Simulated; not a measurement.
# Sn2Ga2Pt4, r2SCAN with spin-orbit coupling: a self-consistent calculation at fixed positions

Program: an electronic-structure code (development build), plane waves with its own PAW datasets. The cell is a known structure type with other elements put in, then strained and with its atoms displaced. It was generated, and needn't be a real material.

## Input

Lengths are in Å, energies in eV and positions fractional. Keys for the starting density, mixing and convergence are left out.

```yaml
crystal:
  lattice:
    - [2.155891, 3.740933, 0.002136]
    - [-2.171129, 3.74973, -0.004492]
    - [0.013171, -0.002703, 8.573181]
  atoms:
    - { symbol: Sn, position: [0.981601, 0.026117, 0.003114] }
    - { symbol: Sn, position: [0.923318, 0.087672, 0.476397] }
    - { symbol: Ga, position: [0.266234, 0.373331, 0.26095] }
    - { symbol: Ga, position: [0.604947, 0.750822, 0.72661] }
    - { symbol: Pt, position: [0.321042, 0.384259, 0.592038] }
    - { symbol: Pt, position: [0.621718, 0.613611, 0.07784] }
    - { symbol: Pt, position: [0.395588, 0.268021, 0.916191] }
    - { symbol: Pt, position: [0.602426, 0.652172, 0.464178] }
kpoints:
  mp_grid: { grid: [5, 5, 2], shift: [0.0, 0.0, 0.5] }
magnetization:
  noncollinear: true
  spin_orbit: true
scf:
  occupations: { method: fermi_dirac, width: 0.0305 }
hamiltonian:
  pseudopotentials: { kind: paw_fr }
  xc: r2scan
basis:
  ecutwfc: 500
```

## Result

- Free energy: -69676.1043 eV per cell, -8709.5130 eV per atom (its zero depends on the PAW datasets)
- Energy extrapolated to zero smearing: -69676.1006 eV per cell
- Valence electrons: 126
- k-points at the start of the run: 25
- Spin: spinor wavefunctions, with every site's spin moment under 0.01 μB

Electrons near each atom are the smooth valence density's integral over a sphere (radii in Å: Sn 1.40, Ga 1.40, Pt 1.40). The spheres may overlap, only waves up to 11 Å⁻¹ are summed, and the values aren't ionic charges.

| Atom | Electrons |
|---|---|
| Sn 1 | 12.89 |
| Sn 2 | 13.08 |
| Ga 3 | 11.84 |
| Ga 4 | 12.25 |
| Pt 5 | 17.46 |
| Pt 6 | 17.34 |
| Pt 7 | 17.37 |
| Pt 8 | 17.85 |

Long-wave Fourier components of the smooth valence density, as its integral over the cell times exp(-iG·r), in electrons:

| h k l | d, Å | Re | Im |
|---|---|---|---|
| 0 0 1 | 8.573 | -3.58 | 3.75 |
| 0 0 2 | 4.287 | 32.4 | -5.15 |
| 0 1 0 | 3.753 | -17.8 | -6.20 |
| 1 1 0 | 3.745 | -2.93 | -3.64 |
| 1 0 0 | 3.740 | -26.5 | -1.11 |
| 0 1 -1 | 3.442 | 7.70 | -9.92 |
| 0 1 1 | 3.435 | 6.25 | 1.69 |
| 1 1 -1 | 3.433 | 5.38 | 7.89 |
| 1 1 1 | 3.431 | -5.10 | -5.56 |
| 1 0 1 | 3.431 | 0.52 | -9.62 |
| 1 0 -1 | 3.425 | -0.44 | 9.22 |
| 0 0 3 | 2.858 | 0.86 | 0.69 |
| 0 1 -2 | 2.828 | -2.57 | -14.6 |
| 1 0 2 | 2.821 | 6.19 | 13.7 |

This state isn't known to be the ground state.
